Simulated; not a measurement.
# CdIn2Te4, PBE: a self-consistent calculation at fixed positions

Program: an electronic-structure code (development build), plane waves with its own PAW datasets. The cell matches entry 1537379 of the Crystallography Open Database, at 1.046 times its volume per atom.

## Input

Lengths are in Å, energies in eV and positions fractional. Keys for the starting density, mixing and convergence are left out.

```yaml
crystal:
  lattice:
    - [0.0, 6.297735, 0.0]
    - [6.297735, 0.0, 0.0]
    - [3.148867, 3.148867, -6.293167]
  atoms:
    - { symbol: Cd, position: [0.0, 0.0, 0.0] }
    - { symbol: In, position: [0.5, 0.5, 0.0] }
    - { symbol: In, position: [0.75, 0.25, 0.5] }
    - { symbol: Te, position: [0.37, 0.39, 0.74] }
    - { symbol: Te, position: [0.61, 0.11, 0.26] }
    - { symbol: Te, position: [0.89, 0.87, 0.74] }
    - { symbol: Te, position: [0.13, 0.63, 0.26] }
kpoints:
  mp_grid: { grid: [3, 3, 3], shift: [0.0, 0.0, 0.0] }
magnetization:
  spin_polarized: false
scf:
  occupations: { method: gaussian, width: 0.0202 }
  lower_state_search: "off"
hamiltonian:
  pseudopotentials: { kind: paw }
  xc: pbe
basis:
  ecutwfc: 420
```

## Result

- Free energy: -47372.3248 eV per cell, -6767.4750 eV per atom (its zero depends on the PAW datasets)
- Energy extrapolated to zero smearing: -47372.3248 eV per cell
- Valence electrons: 110
- k-points at the start of the run: 6
- Spin: not polarised

Electrons near each atom are the smooth valence density's integral over a sphere (radii in Å: Cd 1.40, In 1.40, Te 1.40). The spheres may overlap, only waves up to 11 Å⁻¹ are summed, and the values aren't ionic charges.

| Atom | Electrons |
|---|---|
| Cd 1 | 18.80 |
| In 2 | 11.50 |
| In 3 | 11.50 |
| Te 4 | 14.17 |
| Te 5 | 14.17 |
| Te 6 | 14.17 |
| Te 7 | 14.17 |

Long-wave Fourier components of the smooth valence density, as its integral over the cell times exp(-iG·r), in electrons:

| h k l | d, Å | Re | Im |
|---|---|---|---|
| 0 0 1 | 6.293 | 14.5 | 0.00 |
| 0 1 0 | 5.632 | 6.78 | -8.24 |
| 0 1 1 | 5.632 | 6.78 | 8.24 |
| 1 0 0 | 5.632 | 6.78 | 8.24 |
| 1 0 1 | 5.632 | 6.78 | -8.24 |
| 1 1 1 | 4.453 | 16.0 | 0.00 |
| 1 -1 0 | 4.453 | 16.0 | 0.00 |
| 1 1 0 | 3.635 | 32.5 | 43.4 |
| 1 -1 1 | 3.635 | 32.5 | 43.4 |
| 1 1 2 | 3.635 | 32.5 | -43.4 |
| 1 -1 -1 | 3.635 | 32.5 | -43.4 |
| 0 1 -1 | 3.492 | 6.28 | 10.0 |
| 0 1 2 | 3.492 | 6.28 | -10.0 |
| 1 0 2 | 3.492 | 6.28 | 10.0 |

This state isn't known to be the ground state.
